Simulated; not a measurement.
# Ge2Eu2Se2, PBE +U: a self-consistent calculation at fixed positions

Program: an electronic-structure code (development build), plane waves with its own PAW datasets. The cell is a known structure type with other elements put in, then strained and with its atoms displaced. It was generated, and needn't be a real material.

## Input

Lengths are in Å, energies in eV and positions fractional. Keys for the starting density, mixing and convergence are left out.

```yaml
crystal:
  lattice:
    - [4.048632, 0.017758, -0.003815]
    - [0.017758, 4.146625, -0.023124]
    - [-0.008453, -0.051244, 9.316072]
  atoms:
    - { symbol: Ge, position: [0.034526, 0.028379, 0.99786] }
    - { symbol: Ge, position: [0.426391, 0.535786, 0.016058] }
    - { symbol: Eu, position: [0.041762, 0.475246, 0.263965] }
    - { symbol: Eu, position: [0.500794, 0.938653, 0.71551] }
    - { symbol: Se, position: [0.017847, 0.505216, 0.649044] }
    - { symbol: Se, position: [0.5705, 0.975223, 0.396047] }
kpoints:
  mp_grid: { grid: [5, 4, 2], shift: [0.5, 0.5, 0.0] }
magnetization:
  spin_polarized: true
scf:
  occupations: { method: gaussian, width: 0.1733 }
hamiltonian:
  pseudopotentials: { kind: paw }
  xc: pbe
  hubbard:
    projectors: all-electron-ortho-atomic
    sites: [{ species: Eu, l: f, u_eff: 4.58 }]
basis:
  ecutwfc: 420
```

## Result

- Free energy: -37065.0351 eV per cell, -6177.5058 eV per atom (its zero depends on the PAW datasets)
- Energy extrapolated to zero smearing: -37064.9958 eV per cell
- Valence electrons: 94
- k-points at the start of the run: 20
- Spin: collinear
- Total spin moment of the cell: about 13.6 μB

Electrons near each atom are the smooth valence density's integral over a sphere (radii in Å: Ge 1.40, Eu 1.40, Se 1.40). The spheres may overlap, only waves up to 11 Å⁻¹ are summed, and the values aren't ionic charges. The spin moments are the program's own, from other spheres that don't overlap.

| Atom | Electrons | Spin moment, μB |
|---|---|---|
| Ge 1 | 12.76 | -0.01 |
| Ge 2 | 12.79 | 0.03 |
| Eu 3 | 14.85 | 6.74 |
| Eu 4 | 14.88 | 6.65 |
| Se 5 | 15.04 | -0.15 |
| Se 6 | 14.98 | -0.15 |

Long-wave Fourier components of the smooth valence density, as its integral over the cell times exp(-iG·r), in electrons:

| h k l | d, Å | Re | Im |
|---|---|---|---|
| 0 0 1 | 9.316 | 0.53 | 1.56 |
| 0 0 2 | 4.658 | -1.94 | -5.09 |
| 0 1 0 | 4.146 | -0.77 | 5.69 |
| 1 0 0 | 4.048 | 1.65 | -6.41 |
| 0 1 -1 | 3.804 | 1.39 | -7.66 |
| 0 1 1 | 3.773 | -8.51 | 3.48 |
| 1 0 -1 | 3.715 | 3.18 | -5.87 |
| 1 0 1 | 3.711 | 4.91 | -14.6 |
| 0 1 -2 | 3.114 | 6.83 | -19.1 |
| 0 0 3 | 3.105 | 42.7 | -7.61 |
| 0 1 2 | 3.080 | 8.76 | 16.6 |
| 1 0 -2 | 3.058 | 0.79 | 10.0 |
| 1 0 2 | 3.053 | -11.5 | -14.6 |
| 1 1 0 | 2.909 | -21.1 | 0.66 |

This state isn't known to be the ground state.
